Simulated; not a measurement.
# YBaFe2O5, a composed functional: a self-consistent calculation at fixed positions

Program: an electronic-structure code (development build), plane waves with its own PAW datasets. The cell matches entry 4313215 of the Crystallography Open Database, at 0.969 times its volume per atom.

## Input

Lengths are in Å, energies in eV and positions fractional. Keys for the starting density, mixing and convergence are left out.

```yaml
crystal:
  lattice:
    - [3.89025497, 0.0, 0.0]
    - [0.0, 3.87576973, 0.0]
    - [0.0, 0.0, 7.48825253]
  atoms:
    - { symbol: "Y", position: [0.0, 0.0, 0.5], spin: 0.6 }
    - { symbol: Ba, position: [0.0, 0.0, 0.0], spin: 0.6 }
    - { symbol: Fe, position: [0.5, 0.5, 0.26414], spin: 3.32 }
    - { symbol: Fe, position: [0.5, 0.5, 0.73586], spin: 3.32 }
    - { symbol: O, position: [0.5, 0.5, 0.0], spin: 0.6 }
    - { symbol: O, position: [0.5, 0.0, 0.314], spin: 0.6 }
    - { symbol: O, position: [0.5, 0.0, 0.686], spin: 0.6 }
    - { symbol: O, position: [0.0, 0.5, 0.3125], spin: 0.6 }
    - { symbol: O, position: [0.0, 0.5, 0.6875], spin: 0.6 }
kpoints:
  mp_grid: { grid: [5, 5, 3], shift: [0.5, 0.0, 0.5] }
magnetization:
  spin_polarized: true
scf:
  occupations: { method: fermi_dirac }
hamiltonian:
  pseudopotentials: { kind: paw }
  xc:
    exchange: { pbe: { weight: 1.0, kappa: 0.655, mu: 0.1832 } }
    correlation: { pbe: 1.0 }
basis:
  ecutwfc: 420
```

## Result

- Free energy: -21493.5378 eV per cell, -2388.1709 eV per atom (its zero depends on the PAW datasets)
- Valence electrons: 83
- Spin: collinear
- Total spin moment of the cell: about 0.0 μB

Electrons near each atom are the smooth valence density's integral over a sphere (radii in Å: Y 1.40, Ba 1.40, Fe 1.40, O 0.95). The spheres may overlap, only waves up to 11 Å⁻¹ are summed, and the values aren't ionic charges. The spin moments are the program's own, from other spheres that don't overlap.

| Atom | Electrons | Spin moment, μB |
|---|---|---|
| Y 1 | 8.96 | 0.00 |
| Ba 2 | 7.40 | 0.00 |
| Fe 3 | 16.13 | -2.95 |
| Fe 4 | 16.13 | 2.95 |
| O 5 | 5.67 | 0.00 |
| O 6 | 5.70 | -0.13 |
| O 7 | 5.70 | 0.13 |
| O 8 | 5.70 | -0.13 |
| O 9 | 5.70 | 0.13 |

Long-wave Fourier components of the smooth valence density, as the integral over the cell of the density times exp(-iG·r), in electrons:

| h k l | d, Å | Re | Im |
|---|---|---|---|
| 0 0 1 | 7.488 | -7.09 | 0.00 |
| 1 0 0 | 3.890 | -18.8 | 0.00 |
| 0 1 0 | 3.876 | -18.8 | 0.00 |
| 0 0 2 | 3.744 | -22.4 | 0.00 |
| 1 0 1 | 3.452 | -4.41 | 0.00 |
| 1 0 -1 | 3.452 | -4.41 | 0.00 |
| 0 1 1 | 3.442 | -4.58 | 0.00 |
| 0 1 -1 | 3.442 | -4.58 | 0.00 |
| 1 1 0 | 2.746 | 16.3 | 0.00 |
| 1 -1 0 | 2.746 | 16.3 | 0.00 |
| 1 0 2 | 2.698 | 24.0 | 0.00 |
| 1 0 -2 | 2.698 | 24.0 | 0.00 |
| 0 1 2 | 2.693 | 24.2 | 0.00 |
| 0 1 -2 | 2.693 | 24.2 | 0.00 |

This state isn't known to be the ground state.
